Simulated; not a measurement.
# TbSi2Pd2, BLYP: a self-consistent calculation at fixed positions

Program: an electronic-structure code (development build), plane waves with its own PAW datasets. The cell matches entry 1538945 of the Crystallography Open Database, at 1.029 times its volume per atom.

## Input

Lengths are in Å, energies in eV and positions fractional. Keys for the starting density, mixing and convergence are left out.

```yaml
crystal:
  lattice:
    - [-2.0867928, 2.0867928, 4.98427483]
    - [2.0867928, -2.0867928, 4.98427483]
    - [2.0867928, 2.0867928, -4.98427483]
  atoms:
    - { symbol: Tb, position: [0.0, 0.0, 0.0] }
    - { symbol: Si, position: [0.385, 0.385, 0.0] }
    - { symbol: Si, position: [0.615, 0.615, 0.0] }
    - { symbol: Pd, position: [0.75, 0.25, 0.5] }
    - { symbol: Pd, position: [0.25, 0.75, 0.5] }
kpoints:
  mp_grid: { grid: [5, 5, 6], shift: [0.0, 0.0, 0.5] }
magnetization:
  spin_polarized: false
scf:
  occupations: { method: fermi_dirac, width: 0.1349 }
  lower_state_search: "off"
hamiltonian:
  pseudopotentials: { kind: paw }
  xc: blyp
basis:
  ecutwfc: 420
```

## Result

- Free energy: -25218.5670 eV per cell, -5043.7134 eV per atom (its zero depends on the PAW datasets)
- Energy extrapolated to zero smearing: -25217.9429 eV per cell
- Valence electrons: 63
- k-points at the start of the run: 45
- Spin: not polarised

Electrons near each atom are the smooth valence density's integral over a sphere (radii in Å: Tb 1.40, Si 1.40, Pd 1.40). The spheres may overlap, only waves up to 11 Å⁻¹ are summed, and the values aren't ionic charges.

| Atom | Electrons |
|---|---|
| Tb 1 | 16.87 |
| Si 2 | 3.69 |
| Si 3 | 3.69 |
| Pd 4 | 17.53 |
| Pd 5 | 17.53 |

Long-wave Fourier components of the smooth valence density, as its integral over the cell times exp(-iG·r), in electrons:

| h k l | d, Å | Re | Im |
|---|---|---|---|
| 1 1 -1 | 4.984 | -14.4 | 0.00 |
| 0 1 0 | 3.850 | 10.9 | 0.00 |
| 0 1 -1 | 3.850 | 10.9 | 0.00 |
| 1 0 0 | 3.850 | 10.9 | 0.00 |
| 1 0 -1 | 3.850 | 10.9 | 0.00 |
| 0 0 1 | 2.951 | -9.46 | 0.00 |
| 1 -1 0 | 2.951 | -9.46 | 0.00 |
| 1 2 -2 | 2.600 | 11.0 | 0.00 |
| 1 2 -1 | 2.600 | 11.0 | 0.00 |
| 2 1 -2 | 2.600 | 11.0 | 0.00 |
| 2 1 -1 | 2.600 | 11.0 | 0.00 |
| 0 2 -1 | 2.539 | 30.3 | 0.00 |
| 1 1 0 | 2.539 | 30.3 | 0.00 |
| 1 1 -2 | 2.539 | 30.3 | 0.00 |

This state isn't known to be the ground state.
